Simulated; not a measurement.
# Mn2Sn2O6, PBE +U: a self-consistent calculation at fixed positions

Program: an electronic-structure code (development build), plane waves with its own PAW datasets. The cell matches entry 1004021 of the Crystallography Open Database, at 1.040 times its volume per atom.

## Input

Lengths are in Å, energies in eV and positions fractional. Keys for the starting density, mixing and convergence are left out.

```yaml
crystal:
  lattice:
    - [2.534448, -1.732129, -4.478647]
    - [0.0, 3.069806, -4.478647]
    - [3.281806, 1.732129, 4.478647]
  atoms:
    - { symbol: Mn, position: [0.3617, 0.3617, 0.0851], spin: 4.5 }
    - { symbol: Mn, position: [0.6383, 0.6383, 0.9149], spin: -4.5 }
    - { symbol: Sn, position: [0.1512, 0.1512, 0.4536] }
    - { symbol: Sn, position: [0.8488, 0.8488, 0.5464] }
    - { symbol: O, position: [0.557, 0.96, 0.744] }
    - { symbol: O, position: [0.227, 0.557, 0.744] }
    - { symbol: O, position: [0.96, 0.227, 0.744] }
    - { symbol: O, position: [0.443, 0.04, 0.256] }
    - { symbol: O, position: [0.773, 0.443, 0.256] }
    - { symbol: O, position: [0.04, 0.773, 0.256] }
kpoints:
  mp_grid: { grid: [4, 4, 4], shift: [0.0, 0.0, 0.0] }
magnetization:
  spin_polarized: true
scf:
  occupations: { method: gaussian, width: 0.0212 }
hamiltonian:
  pseudopotentials: { kind: paw }
  xc: pbe
  hubbard:
    sites: [{ species: Mn, l: d, u_eff: 3.75 }]
    projectors: all-electron-ortho-atomic
basis:
  ecutwfc: 420
```

## Result

- Free energy: -23249.5654 eV per cell, -2324.9565 eV per atom (its zero depends on the PAW datasets)
- Energy extrapolated to zero smearing: -23249.5654 eV per cell
- Valence electrons: 94
- k-points at the start of the run: 36 (the crystal's symmetry wasn't imposed)
- Spin: collinear
- Total spin moment of the cell: about 0.0 μB

Electrons near each atom are the smooth valence density's integral over a sphere (radii in Å: Mn 1.40, Sn 1.40, O 0.95). The spheres may overlap, only waves up to 11 Å⁻¹ are summed, and the values aren't ionic charges. The spin moments are the program's own, from other spheres that don't overlap.

| Atom | Electrons | Spin moment, μB |
|---|---|---|
| Mn 1 | 13.97 | 4.22 |
| Mn 2 | 13.97 | -4.22 |
| Sn 3 | 12.58 | 0.00 |
| Sn 4 | 12.58 | 0.00 |
| O 5 | 5.70 | 0.00 |
| O 6 | 5.70 | 0.00 |
| O 7 | 5.70 | 0.00 |
| O 8 | 5.70 | 0.00 |
| O 9 | 5.70 | 0.00 |
| O 10 | 5.70 | 0.00 |

Long-wave Fourier components of the smooth valence density, as its integral over the cell times exp(-iG·r), in electrons:

| h k l | d, Å | Re | Im |
|---|---|---|---|
| 0 0 1 | 4.899 | -0.27 | 0.00 |
| 0 1 0 | 4.479 | -1.87 | 0.00 |
| 1 0 0 | 4.479 | -1.87 | 0.00 |
| 1 1 -1 | 4.479 | -1.87 | 0.00 |
| 1 0 -1 | 3.961 | -14.3 | 0.00 |
| 0 1 -1 | 3.961 | -14.3 | 0.00 |
| 1 1 0 | 3.961 | -14.3 | 0.00 |
| 0 1 1 | 2.895 | -28.0 | 0.00 |
| 1 0 1 | 2.895 | -28.0 | 0.00 |
| 1 1 -2 | 2.895 | -28.0 | 0.00 |
| 1 -1 0 | 2.715 | 22.3 | 0.00 |
| 1 2 -1 | 2.715 | 22.3 | 0.00 |
| 2 1 -1 | 2.715 | 22.3 | 0.00 |
| 1 0 -2 | 2.493 | 5.98 | 0.00 |

This state isn't known to be the ground state.
